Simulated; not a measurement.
# SiS2Zr2, a composed functional: a self-consistent calculation at fixed positions

Program: an electronic-structure code (development build), plane waves with its own PAW datasets. The cell is a crystal's, with a point defect. It was generated, and needn't be a real material.

## Input

Lengths are in Å, energies in eV and positions fractional. Keys for the starting density, mixing and convergence are left out.

```yaml
crystal:
  lattice:
    - [3.67095, 0.008631, -0.013299]
    - [0.008631, 3.657062, 0.008578]
    - [-0.030231, 0.0195, 8.247926]
  atoms:
    - { symbol: Si, position: [0.989111, 0.95618, 0.994532] }
    - { symbol: S, position: [0.000715, 0.519838, 0.628196] }
    - { symbol: S, position: [0.517229, 0.016392, 0.388375] }
    - { symbol: Zr, position: [0.009397, 0.569895, 0.267452] }
    - { symbol: Zr, position: [0.515082, 0.979728, 0.741037] }
kpoints:
  mp_grid: { grid: [3, 3, 1], shift: [0, 0, 0] }
magnetization:
  spin_polarized: false
scf:
  occupations: { method: fermi_dirac }
hamiltonian:
  pseudopotentials: { kind: paw }
  xc:
    exchange: pbe
    correlation: pbe
    exx: { coeff: 0.319, omega: 0.102 }
basis:
  ecutwfc: 420
```

## Result

The hybrid ran on the mesh above. Its free energy and density were then corrected to a 5×5×3 mesh, by adding the change that a PBE run showed between the two meshes.

- Free energy: -10819.8442 eV per cell, -2163.9688 eV per atom (its zero depends on the PAW datasets)
- Valence electrons: 40
- k-points at the start of the run: 5
- Spin: not polarised

Electrons near each atom are the smooth valence density's integral over a sphere (radii in Å: Si 1.40, S 1.32, Zr 1.40). The spheres may overlap, only waves up to 11 Å⁻¹ are summed, and the values aren't ionic charges.

| Atom | Electrons |
|---|---|
| Si 1 | 3.17 |
| S 2 | 5.40 |
| S 3 | 5.39 |
| Zr 4 | 9.76 |
| Zr 5 | 9.82 |

Long-wave Fourier components of the smooth valence density, as its integral over the cell times exp(-iG·r), in electrons:

| h k l | d, Å | Re | Im |
|---|---|---|---|
| 0 0 1 | 8.248 | -6.13 | 0.59 |
| 0 0 2 | 4.124 | -12.7 | 0.90 |
| 1 0 0 | 3.671 | 1.91 | 0.76 |
| 0 1 0 | 3.657 | 2.50 | 4.58 |
| 1 0 -1 | 3.363 | 2.09 | 8.58 |
| 0 1 1 | 3.349 | 2.90 | 8.15 |
| 1 0 1 | 3.345 | 0.47 | -8.79 |
| 0 1 -1 | 3.337 | 0.02 | -8.03 |
| 1 0 -2 | 2.752 | 0.36 | 2.59 |
| 0 0 3 | 2.749 | 6.19 | -0.59 |
| 0 1 2 | 2.743 | 0.58 | 0.21 |
| 1 0 2 | 2.732 | 0.00 | -2.72 |
| 0 1 -2 | 2.730 | 0.28 | -5.44 |
| 1 1 0 | 2.597 | -12.4 | 3.08 |

This state isn't known to be the ground state.
